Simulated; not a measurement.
# Ce4As4, r2SCAN: a self-consistent calculation at fixed positions

Program: an electronic-structure code (development build), plane waves with its own PAW datasets. The cell is a known structure type with other elements put in, at an estimated volume. It was generated, and needn't be a real material.

## Input

Lengths are in Å, energies in eV and positions fractional. Keys for the starting density, mixing and convergence are left out.

```yaml
crystal:
  lattice:
    - [9.76239061, 0.0, 0.0]
    - [2.44059815, -5.76647038, 0.0]
    - [0.0, 0.0, -4.23246797]
  atoms:
    - { symbol: Ce, position: [0.069, 0.724, 0.75], spin: 4.0 }
    - { symbol: Ce, position: [0.569, 0.724, 0.75], spin: 4.0 }
    - { symbol: Ce, position: [0.431, 0.276, 0.25], spin: 4.0 }
    - { symbol: Ce, position: [0.931, 0.276, 0.25], spin: 4.0 }
    - { symbol: As, position: [0.215, 0.14, 0.75], spin: 0.6 }
    - { symbol: As, position: [0.715, 0.14, 0.75], spin: 0.6 }
    - { symbol: As, position: [0.285, 0.86, 0.25], spin: 0.6 }
    - { symbol: As, position: [0.785, 0.86, 0.25], spin: 0.6 }
kpoints:
  mp_grid: { grid: [2, 3, 4], shift: [0.0, 0.0, 0.0] }
magnetization:
  spin_polarized: true
scf:
  occupations: { method: fermi_dirac }
  lower_state_search: "off"
hamiltonian:
  pseudopotentials: { kind: paw }
  xc: r2scan
basis:
  ecutwfc: 500
```

## Result

- Free energy: -45824.4533 eV per cell, -5728.0567 eV per atom (its zero depends on the PAW datasets)
- Valence electrons: 108
- Spin: collinear
- Total spin moment of the cell: about 5.8 μB

Electrons near each atom are the smooth valence density's integral over a sphere (radii in Å: Ce 1.40, As 1.40). The spheres may overlap, only waves up to 11 Å⁻¹ are summed, and the values aren't ionic charges. The spin moments are the program's own, from other spheres that don't overlap.

| Atom | Electrons | Spin moment, μB |
|---|---|---|
| Ce 1 | 9.26 | 1.24 |
| Ce 2 | 9.26 | 1.24 |
| Ce 3 | 9.26 | 1.24 |
| Ce 4 | 9.26 | 1.24 |
| As 5 | 14.02 | -0.03 |
| As 6 | 14.02 | -0.03 |
| As 7 | 14.02 | -0.03 |
| As 8 | 14.02 | -0.03 |

Long-wave Fourier components of the smooth valence density, as the integral over the cell of the density times exp(-iG·r), in electrons:

| h k l | d, Å | Re | Im |
|---|---|---|---|
| 0 1 0 | 5.766 | 28.0 | 0.00 |
| 2 1 0 | 4.495 | -25.4 | 0.00 |
| 2 0 0 | 4.495 | -25.4 | 0.00 |
| 0 1 1 | 3.412 | 11.8 | 0.00 |
| 0 1 -1 | 3.412 | -11.8 | 0.00 |
| 2 1 1 | 3.082 | -31.9 | 0.00 |
| 2 1 -1 | 3.082 | 31.9 | 0.00 |
| 2 0 1 | 3.082 | 31.9 | 0.00 |
| 2 0 -1 | 3.082 | -31.9 | 0.00 |
| 2 2 0 | 3.020 | -25.5 | 0.00 |
| 2 -1 0 | 3.020 | -25.5 | 0.00 |
| 0 2 0 | 2.883 | -23.8 | 0.00 |
| 2 2 1 | 2.458 | -39.9 | 0.00 |
| 2 2 -1 | 2.458 | 39.9 | 0.00 |

This state isn't known to be the ground state. An open f shell has many self-consistent states, and a run often ends in a higher one.
